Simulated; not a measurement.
# P, PBE: a self-consistent calculation at fixed positions

Program: an electronic-structure code (development build), plane waves with its own PAW datasets. The system is an isolated atom, molecule or cluster in a periodic box.

## Input

Lengths are in Å, energies in eV and positions fractional. Keys for the starting density, mixing and convergence are left out.

```yaml
crystal:
  lattice:
    - [10.918211, 0.0, 0.0]
    - [0.0, 10.891718, 0.0]
    - [0.0, 0.0, 10.292946]
  atoms:
    - { symbol: P, position: [0.5, 0.5, 0.5], spin: 3.0 }
kpoints:
  mp_grid: { grid: [1, 1, 1], shift: [0.0, 0.0, 0.0] }
magnetization:
  spin_polarized: true
scf:
  occupations: { method: fermi_dirac }
hamiltonian:
  pseudopotentials: { kind: paw }
  xc: pbe
basis:
  ecutwfc: 420
```

## Result

- Free energy: -752.1986 eV per cell, -752.1986 eV per atom (its zero depends on the PAW datasets)
- Energy extrapolated to zero smearing: -752.1986 eV per cell
- Valence electrons: 5
- k-points at the start of the run: 1
- Spin: collinear
- Total spin moment of the cell: about 3.0 μB

Electrons near each atom are the smooth valence density's integral over a sphere (radii in Å: P 1.39). The spheres may overlap, only waves up to 11 Å⁻¹ are summed, and the values aren't ionic charges. The spin moments are the program's own, from other spheres that don't overlap.

| Atom | Electrons | Spin moment, μB |
|---|---|---|
| P 1 | 3.73 | 3.00 |

Long-wave Fourier components of the smooth valence density, as its integral over the cell times exp(-iG·r), in electrons:

| h k l | d, Å | Re | Im |
|---|---|---|---|
| 1 0 0 | 10.918 | -4.59 | 0.00 |
| 0 1 0 | 10.892 | -4.59 | 0.00 |
| 0 0 1 | 10.293 | -4.54 | 0.00 |
| 1 1 0 | 7.711 | 4.21 | 0.00 |
| 1 -1 0 | 7.711 | 4.21 | 0.00 |
| 1 0 1 | 7.489 | 4.17 | 0.00 |
| 1 0 -1 | 7.489 | 4.17 | 0.00 |
| 0 1 1 | 7.481 | 4.17 | 0.00 |
| 0 1 -1 | 7.481 | 4.17 | 0.00 |
| 1 1 1 | 6.171 | -3.83 | 0.00 |
| 1 1 -1 | 6.171 | -3.83 | 0.00 |
| 1 -1 1 | 6.171 | -3.83 | 0.00 |
| 1 -1 -1 | 6.171 | -3.83 | 0.00 |
| 2 0 0 | 5.459 | 3.57 | 0.00 |

This state isn't known to be the ground state.
